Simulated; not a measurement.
# Sn4O4Co4, r2SCAN: a self-consistent calculation at fixed positions

Program: an electronic-structure code (development build), plane waves with its own PAW datasets. The cell is a known structure type with other elements put in, at an estimated volume. It was generated, and needn't be a real material.

## Input

Lengths are in Å, energies in eV and positions fractional. Keys for the starting density, mixing and convergence are left out.

```yaml
crystal:
  lattice:
    - [1.99401789, 3.45373546, 0.0]
    - [-3.98803578, 6.90747091, 0.0]
    - [0.0, 0.0, 5.04118562]
  atoms:
    - { symbol: Sn, position: [0.3333, 0.1667, 0.25] }
    - { symbol: Sn, position: [0.3333, 0.6667, 0.25] }
    - { symbol: Sn, position: [0.6666, 0.33335, 0.75] }
    - { symbol: Sn, position: [0.6666, 0.83335, 0.75] }
    - { symbol: O, position: [0.3333, 0.1667, 0.75] }
    - { symbol: O, position: [0.3333, 0.6667, 0.75] }
    - { symbol: O, position: [0.6666, 0.33335, 0.25] }
    - { symbol: O, position: [0.6666, 0.83335, 0.25] }
    - { symbol: Co, position: [0.0, 0.0, 0.0] }
    - { symbol: Co, position: [0.0, 0.5, 0.0] }
    - { symbol: Co, position: [0.0, 0.0, 0.5] }
    - { symbol: Co, position: [0.0, 0.5, 0.5] }
kpoints:
  mp_grid: { grid: [5, 3, 4], shift: [0.0, 0.0, 0.5] }
magnetization:
  spin_polarized: true
scf:
  occupations: { method: fermi_dirac }
hamiltonian:
  pseudopotentials: { kind: paw }
  xc: r2scan
basis:
  ecutwfc: 500
```

## Result

- Free energy: -46939.2576 eV per cell, -3911.6048 eV per atom (its zero depends on the PAW datasets)
- Energy extrapolated to zero smearing: -46939.1312 eV per cell
- Valence electrons: 148
- k-points at the start of the run: 30 (the crystal's symmetry wasn't imposed)
- Spin: collinear
- Total spin moment of the cell: about 5.2 μB

Electrons near each atom are the smooth valence density's integral over a sphere (radii in Å: Sn 1.40, O 0.95, Co 1.39). The spheres may overlap, only waves up to 11 Å⁻¹ are summed, and the values aren't ionic charges. The spin moments are the program's own, from other spheres that don't overlap.

| Atom | Electrons | Spin moment, μB |
|---|---|---|
| Sn 1 | 12.54 | -0.01 |
| Sn 2 | 12.54 | -0.01 |
| Sn 3 | 12.54 | -0.01 |
| Sn 4 | 12.54 | -0.01 |
| O 5 | 5.65 | 0.11 |
| O 6 | 5.65 | 0.11 |
| O 7 | 5.65 | 0.11 |
| O 8 | 5.65 | 0.11 |
| Co 9 | 16.85 | 1.22 |
| Co 10 | 16.85 | 1.24 |
| Co 11 | 16.85 | 1.24 |
| Co 12 | 16.85 | 1.22 |

Long-wave Fourier components of the smooth valence density, as its integral over the cell times exp(-iG·r), in electrons:

| h k l | d, Å | Re | Im |
|---|---|---|---|
| 1 0 0 | 3.454 | 26.4 | -0.01 |
| 0 2 0 | 3.454 | 26.4 | 0.01 |
| 1 2 0 | 3.454 | 26.4 | 0.00 |
| 1 1 1 | 3.128 | 0.05 | 0.00 |
| 1 1 -1 | 3.128 | 0.05 | 0.00 |
| 1 0 1 | 2.849 | -12.0 | 0.00 |
| 1 0 -1 | 2.849 | 12.0 | 0.00 |
| 0 2 1 | 2.849 | -12.0 | 0.00 |
| 0 2 -1 | 2.849 | 12.0 | 0.00 |
| 1 2 1 | 2.849 | 12.1 | 0.00 |
| 1 2 -1 | 2.849 | -12.1 | 0.00 |
| 0 0 2 | 2.521 | 2.35 | 0.00 |
| 0 1 2 | 2.368 | -0.13 | 0.00 |
| 0 1 -2 | 2.368 | 0.13 | 0.00 |

This state isn't known to be the ground state.
